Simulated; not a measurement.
# Li6Cs2Ir, r2SCAN: a self-consistent calculation at fixed positions

Program: an electronic-structure code (development build), plane waves with its own PAW datasets. The cell is a known structure type with other elements put in, at an estimated volume. It was generated, and needn't be a real material.

## Input

Lengths are in Å, energies in eV and positions fractional. Keys for the starting density, mixing and convergence are left out.

```yaml
crystal:
  lattice:
    - [6.100794, 0.0, 0.0]
    - [-3.050397, 5.283445, 0.0]
    - [0.0, 0.0, 4.90125]
  atoms:
    - { symbol: Li, position: [0.1626, 0.8374, 0.226] }
    - { symbol: Li, position: [0.1626, 0.3252, 0.226] }
    - { symbol: Li, position: [0.6748, 0.8374, 0.226] }
    - { symbol: Li, position: [0.8374, 0.1626, 0.774] }
    - { symbol: Li, position: [0.3252, 0.1626, 0.774] }
    - { symbol: Li, position: [0.8374, 0.6748, 0.774] }
    - { symbol: Cs, position: [0.3333, 0.6667, 0.7088] }
    - { symbol: Cs, position: [0.6667, 0.3333, 0.2912] }
    - { symbol: Ir, position: [0.0, 0.0, 0.0] }
kpoints:
  mp_grid: { grid: [4, 4, 4], shift: [0.0, 0.0, 0.0] }
magnetization:
  spin_polarized: false
scf:
  occupations: { method: fermi_dirac }
  lower_state_search: "off"
hamiltonian:
  pseudopotentials: { kind: paw }
  xc: r2scan
basis:
  ecutwfc: 500
```

## Result

- Free energy: -24542.4159 eV per cell, -2726.9351 eV per atom (its zero depends on the PAW datasets)
- Energy extrapolated to zero smearing: -24542.3314 eV per cell
- Valence electrons: 53
- k-points at the start of the run: 24
- Spin: not polarised

Electrons near each atom are the smooth valence density's integral over a sphere (radii in Å: Li 1.40, Cs 1.40, Ir 1.40). The spheres may overlap, only waves up to 11 Å⁻¹ are summed, and the values aren't ionic charges.

| Atom | Electrons |
|---|---|
| Li 1 | 3.57 |
| Li 2 | 3.57 |
| Li 3 | 3.57 |
| Li 4 | 3.57 |
| Li 5 | 3.57 |
| Li 6 | 3.57 |
| Cs 7 | 6.77 |
| Cs 8 | 6.77 |
| Ir 9 | 16.54 |

Long-wave Fourier components of the smooth valence density, as its integral over the cell times exp(-iG·r), in electrons:

| h k l | d, Å | Re | Im |
|---|---|---|---|
| 0 1 0 | 5.283 | 11.4 | 0.00 |
| 1 0 0 | 5.283 | 11.4 | 0.00 |
| 1 -1 0 | 5.283 | 11.4 | 0.00 |
| 0 0 1 | 4.901 | 13.5 | 0.00 |
| 0 1 1 | 3.593 | 9.86 | 0.00 |
| 0 1 -1 | 3.593 | 16.5 | 0.00 |
| 1 0 1 | 3.593 | 16.5 | 0.00 |
| 1 0 -1 | 3.593 | 9.86 | 0.00 |
| 1 -1 1 | 3.593 | 9.87 | 0.00 |
| 1 -1 -1 | 3.593 | 16.5 | 0.00 |
| 1 1 0 | 3.050 | 12.9 | 0.00 |
| 1 -2 0 | 3.050 | 12.9 | 0.00 |
| 2 -1 0 | 3.050 | 12.9 | 0.00 |
| 0 2 0 | 2.642 | 1.39 | 0.00 |

This state isn't known to be the ground state.
